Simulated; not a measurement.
# Cs4HgH3, r2SCAN: a self-consistent calculation at fixed positions

Program: an electronic-structure code (development build), plane waves with its own PAW datasets. The cell is a crystal's, with a point defect. It was generated, and needn't be a real material.

## Input

Lengths are in Å, energies in eV and positions fractional. Keys for the starting density, mixing and convergence are left out.

```yaml
crystal:
  lattice:
    - [-3.151711, 0.061032, 3.366694]
    - [3.339408, -6.645651, 3.432327]
    - [3.269499, 6.697806, 3.606546]
  atoms:
    - { symbol: Cs, position: [0.965345, 0.014203, 0.996831] }
    - { symbol: Cs, position: [0.006737, 0.509444, 0.503484] }
    - { symbol: Cs, position: [0.491863, 0.985741, 0.482183] }
    - { symbol: Cs, position: [0.494037, 0.5044, 0.021484] }
    - { symbol: Hg, position: [0.002952, 0.270404, 0.762999] }
    - { symbol: H, position: [0.987412, 0.753942, 0.253865] }
    - { symbol: H, position: [0.477299, 0.242224, 0.237649] }
    - { symbol: H, position: [0.507495, 0.746635, 0.747024] }
kpoints:
  mp_grid: { grid: [4, 3, 3], shift: [0.5, 0.5, 0.0] }
magnetization:
  spin_polarized: false
scf:
  occupations: { method: fermi_dirac }
  lower_state_search: "off"
hamiltonian:
  pseudopotentials: { kind: paw }
  xc: r2scan
basis:
  ecutwfc: 500
```

## Result

- Free energy: -36620.0572 eV per cell, -4577.5071 eV per atom (its zero depends on the PAW datasets)
- Energy extrapolated to zero smearing: -36620.0030 eV per cell
- Valence electrons: 59
- k-points at the start of the run: 18
- Spin: not polarised

Electrons near each atom are the smooth valence density's integral over a sphere (radii in Å: Cs 1.40, Hg 1.40, H 0.66). The spheres may overlap, only waves up to 11 Å⁻¹ are summed, and the values aren't ionic charges.

| Atom | Electrons |
|---|---|
| Cs 1 | 6.68 |
| Cs 2 | 6.68 |
| Cs 3 | 6.69 |
| Cs 4 | 6.70 |
| Hg 5 | 18.64 |
| H 6 | 0.58 |
| H 7 | 0.59 |
| H 8 | 0.58 |

Long-wave Fourier components of the smooth valence density, as its integral over the cell times exp(-iG·r), in electrons:

| h k l | d, Å | Re | Im |
|---|---|---|---|
| 0 0 1 | 7.847 | 1.55 | 15.9 |
| 0 1 0 | 7.775 | -2.36 | -16.7 |
| 0 1 -1 | 6.670 | -17.0 | -0.77 |
| 0 1 1 | 4.817 | 15.3 | -4.73 |
| 1 0 0 | 4.601 | 14.8 | 0.13 |
| 1 0 1 | 4.091 | 1.16 | 16.7 |
| 0 1 -2 | 4.052 | -0.36 | 12.0 |
| 1 1 0 | 4.025 | -2.48 | -13.5 |
| 0 2 -1 | 4.022 | 2.56 | 13.6 |
| 0 0 2 | 3.923 | -0.14 | 2.08 |
| 1 -1 0 | 3.897 | -1.58 | 15.5 |
| 0 2 0 | 3.888 | 0.14 | 2.93 |
| 1 0 -1 | 3.857 | 0.97 | -13.8 |
| 1 -1 1 | 3.834 | -0.38 | 0.79 |

This state isn't known to be the ground state.
